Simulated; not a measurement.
# Ni2P4, a composed functional: a self-consistent calculation at fixed positions

Program: an electronic-structure code (development build), plane waves with its own PAW datasets. The cell is strained, with displaced atoms. It was generated, and needn't be a real material.

## Input

Lengths are in Å, energies in eV and positions fractional. Keys for the starting density, mixing and convergence are left out.

```yaml
crystal:
  lattice:
    - [3.085672, 2.689955, -0.062072]
    - [3.070134, -2.672344, -0.05634]
    - [2.783433, 0.012701, -4.903301]
  atoms:
    - { symbol: Ni, position: [0.539589, 0.988369, 0.994339] }
    - { symbol: Ni, position: [0.055616, 0.506585, 0.474223] }
    - { symbol: P, position: [0.286441, 0.041632, 0.688353] }
    - { symbol: P, position: [0.914623, 0.709736, 0.791] }
    - { symbol: P, position: [0.674403, 0.941908, 0.343719] }
    - { symbol: P, position: [0.012897, 0.269147, 0.202679] }
kpoints:
  mp_grid: { grid: [5, 5, 4], shift: [0.5, 0.5, 0.5] }
magnetization:
  spin_polarized: false
scf:
  occupations: { method: cold, width: 0.0154 }
  lower_state_search: "off"
hamiltonian:
  pseudopotentials: { kind: paw }
  xc:
    exchange: { pbe: { weight: 1.0, kappa: 1.152, mu: 0.1056 } }
    correlation: pbe
basis:
  ecutwfc: 420
```

## Result

- Free energy: -14523.0586 eV per cell, -2420.5098 eV per atom (its zero depends on the PAW datasets)
- Energy extrapolated to zero smearing: -14523.0586 eV per cell
- Valence electrons: 56
- k-points at the start of the run: 50
- Spin: not polarised

Electrons near each atom are the smooth valence density's integral over a sphere (radii in Å: Ni 1.38, P 1.39). The spheres may overlap, only waves up to 11 Å⁻¹ are summed, and the values aren't ionic charges.

| Atom | Electrons |
|---|---|
| Ni 1 | 18.23 |
| Ni 2 | 18.35 |
| P 3 | 5.43 |
| P 4 | 5.53 |
| P 5 | 5.64 |
| P 6 | 5.36 |

Long-wave Fourier components of the smooth valence density, as its integral over the cell times exp(-iG·r), in electrons:

| h k l | d, Å | Re | Im |
|---|---|---|---|
| 0 0 1 | 4.849 | -1.08 | -1.67 |
| 1 0 0 | 3.775 | 2.61 | -0.51 |
| 0 1 0 | 3.760 | 3.91 | 1.90 |
| 1 0 1 | 3.706 | -24.2 | 5.98 |
| 0 1 1 | 3.685 | 23.6 | 3.04 |
| 1 1 1 | 3.076 | -0.04 | -2.04 |
| 1 -1 0 | 2.681 | -24.2 | 8.08 |
| 1 1 0 | 2.647 | -27.0 | 6.47 |
| 1 0 -1 | 2.560 | -23.3 | 9.51 |
| 0 1 -1 | 2.558 | 25.2 | -2.03 |
| 1 1 2 | 2.550 | -25.8 | 2.02 |
| 1 0 2 | 2.496 | -3.13 | 1.37 |
| 0 1 2 | 2.487 | -2.07 | -1.40 |
| 0 0 2 | 2.424 | 20.7 | 4.78 |

This state isn't known to be the ground state.
